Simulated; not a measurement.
# Co6Sm2B4, LDA +U: a self-consistent calculation at fixed positions

Program: an electronic-structure code (development build), plane waves with its own PAW datasets. The cell matches entry 1510623 of the Crystallography Open Database, at 0.970 times its volume per atom.

## Input

Lengths are in Å, energies in eV and positions fractional. Keys for the starting density, mixing and convergence are left out.

```yaml
crystal:
  lattice:
    - [5.02731621, 0.0, 0.0]
    - [-2.5136581, 4.35378056, 0.0]
    - [0.0, 0.0, 6.00031322]
  atoms:
    - { symbol: Co, position: [0.5, 0.0, 0.25], spin: 3.0 }
    - { symbol: Co, position: [0.5, 0.0, 0.75], spin: 3.0 }
    - { symbol: Co, position: [0.5, 0.5, 0.25], spin: 3.0 }
    - { symbol: Co, position: [0.5, 0.5, 0.75], spin: 3.0 }
    - { symbol: Co, position: [0.0, 0.5, 0.25], spin: 3.0 }
    - { symbol: Co, position: [0.0, 0.5, 0.75], spin: 3.0 }
    - { symbol: Sm, position: [0.0, 0.0, 0.0], spin: -5.0 }
    - { symbol: Sm, position: [0.0, 0.0, 0.5], spin: -5.0 }
    - { symbol: B, position: [0.3333, 0.6667, 0.0] }
    - { symbol: B, position: [0.3333, 0.6667, 0.5] }
    - { symbol: B, position: [0.6666, 0.3333, 0.0] }
    - { symbol: B, position: [0.6666, 0.3333, 0.5] }
  symmetry: { detect: false, time_reversal: true }
kpoints:
  mp_grid: { grid: [4, 4, 3], shift: [0.0, 0.0, 0.0] }
magnetization:
  spin_polarized: true
scf:
  occupations: { method: gaussian, width: 0.0782 }
  lower_state_search: "off"
hamiltonian:
  pseudopotentials: { kind: paw }
  xc: lda
  hubbard:
    projectors: all-electron-ortho-atomic
    sites:
      - { species: Co, l: d, u_eff: 1.7 }
      - { species: Sm, l: f, u_eff: 5.11 }
basis:
  ecutwfc: 420
```

## Result

- Free energy: -47067.2095 eV per cell, -3922.2675 eV per atom (its zero depends on the PAW datasets)
- Energy extrapolated to zero smearing: -47067.2019 eV per cell
- Valence electrons: 146
- k-points at the start of the run: 26
- Spin: collinear
- Total spin moment of the cell: about -9.2 μB

Electrons near each atom are the smooth valence density's integral over a sphere (radii in Å: Co 1.39, Sm 1.40, B 1.15). The spheres may overlap, only waves up to 11 Å⁻¹ are summed, and the values aren't ionic charges. The spin moments are the program's own, from other spheres that don't overlap.

| Atom | Electrons | Spin moment, μB |
|---|---|---|
| Co 1 | 17.43 | 0.38 |
| Co 2 | 17.43 | 0.38 |
| Co 3 | 17.44 | 0.20 |
| Co 4 | 17.44 | 0.20 |
| Co 5 | 17.44 | 0.20 |
| Co 6 | 17.44 | 0.20 |
| Sm 7 | 13.79 | -5.17 |
| Sm 8 | 13.79 | -5.17 |
| B 9 | 2.98 | -0.01 |
| B 10 | 2.98 | -0.01 |
| B 11 | 2.98 | -0.01 |
| B 12 | 2.98 | -0.01 |

Long-wave Fourier components of the smooth valence density, as its integral over the cell times exp(-iG·r), in electrons:

| h k l | d, Å | Re | Im |
|---|---|---|---|
| 1 0 0 | 4.354 | -10.3 | 0.00 |
| 1 -1 0 | 4.354 | -10.3 | 0.00 |
| 0 1 0 | 4.354 | -10.3 | 0.00 |
| 0 0 2 | 3.000 | -53.1 | 0.00 |
| 2 -1 0 | 2.514 | -5.03 | 0.00 |
| 1 1 0 | 2.514 | -4.99 | 0.00 |
| 1 -2 0 | 2.514 | -5.00 | 0.00 |
| 1 0 2 | 2.470 | 34.5 | 0.00 |
| 1 0 -2 | 2.470 | 34.5 | 0.00 |
| 1 -1 2 | 2.470 | 34.5 | 0.00 |
| 1 -1 -2 | 2.470 | 34.5 | 0.00 |
| 0 1 2 | 2.470 | 34.5 | 0.00 |
| 0 1 -2 | 2.470 | 34.5 | 0.00 |
| 2 0 0 | 2.177 | 71.6 | 0.00 |

This state isn't known to be the ground state. An open f shell has many self-consistent states, and a run often ends in a higher one.
